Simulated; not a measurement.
# GeSe, PBE: a self-consistent calculation at fixed positions

Program: an electronic-structure code (development build), plane waves with its own PAW datasets. The cell is a known structure type with other elements put in, then strained and with its atoms displaced. It was generated, and needn't be a real material.

## Input

Lengths are in Å, energies in eV and positions fractional. Keys for the starting density, mixing and convergence are left out.

```yaml
crystal:
  lattice:
    - [-0.001129, 2.880959, 2.907669]
    - [2.906051, -0.002046, 2.908586]
    - [2.906358, 2.882184, -0.002353]
  atoms:
    - { symbol: Ge, position: [0.991995, 0.045836, 0.985618] }
    - { symbol: Se, position: [0.503996, 0.441566, 0.52109] }
kpoints:
  mp_grid: { grid: [5, 5, 5], shift: [0.0, 0.0, 0.0] }
magnetization:
  spin_polarized: false
scf:
  occupations: { method: fermi_dirac }
  lower_state_search: "off"
hamiltonian:
  pseudopotentials: { kind: paw }
  xc: pbe
basis:
  ecutwfc: 420
```

## Result

- Free energy: -9764.5242 eV per cell, -4882.2621 eV per atom (its zero depends on the PAW datasets)
- Energy extrapolated to zero smearing: -9764.5238 eV per cell
- Valence electrons: 30
- k-points at the start of the run: 63
- Spin: not polarised

Electrons near each atom are the smooth valence density's integral over a sphere (radii in Å: Ge 1.40, Se 1.40). The spheres may overlap, only waves up to 11 Å⁻¹ are summed, and the values aren't ionic charges.

| Atom | Electrons |
|---|---|
| Ge 1 | 12.47 |
| Se 2 | 14.92 |

Long-wave Fourier components of the smooth valence density, as its integral over the cell times exp(-iG·r), in electrons:

| h k l | d, Å | Re | Im |
|---|---|---|---|
| 0 0 1 | 3.349 | -1.42 | 2.45 |
| 0 1 0 | 3.349 | -1.10 | -7.03 |
| 1 0 0 | 3.348 | -1.49 | 0.80 |
| 1 1 1 | 3.346 | -1.32 | -3.90 |
| 1 1 0 | 2.909 | 19.2 | 1.40 |
| 0 1 1 | 2.907 | 19.6 | 0.66 |
| 1 0 1 | 2.883 | 19.7 | -0.37 |
| 1 0 -1 | 2.057 | 15.4 | 0.56 |
| 1 2 1 | 2.056 | 13.4 | 1.22 |
| 0 1 -1 | 2.049 | 13.9 | 1.08 |
| 1 -1 0 | 2.047 | 14.3 | -0.58 |
| 2 1 1 | 2.046 | 15.2 | 0.74 |
| 1 1 2 | 2.046 | 15.3 | 0.19 |
| 1 1 -1 | 1.754 | 0.20 | -5.13 |

This state isn't known to be the ground state.
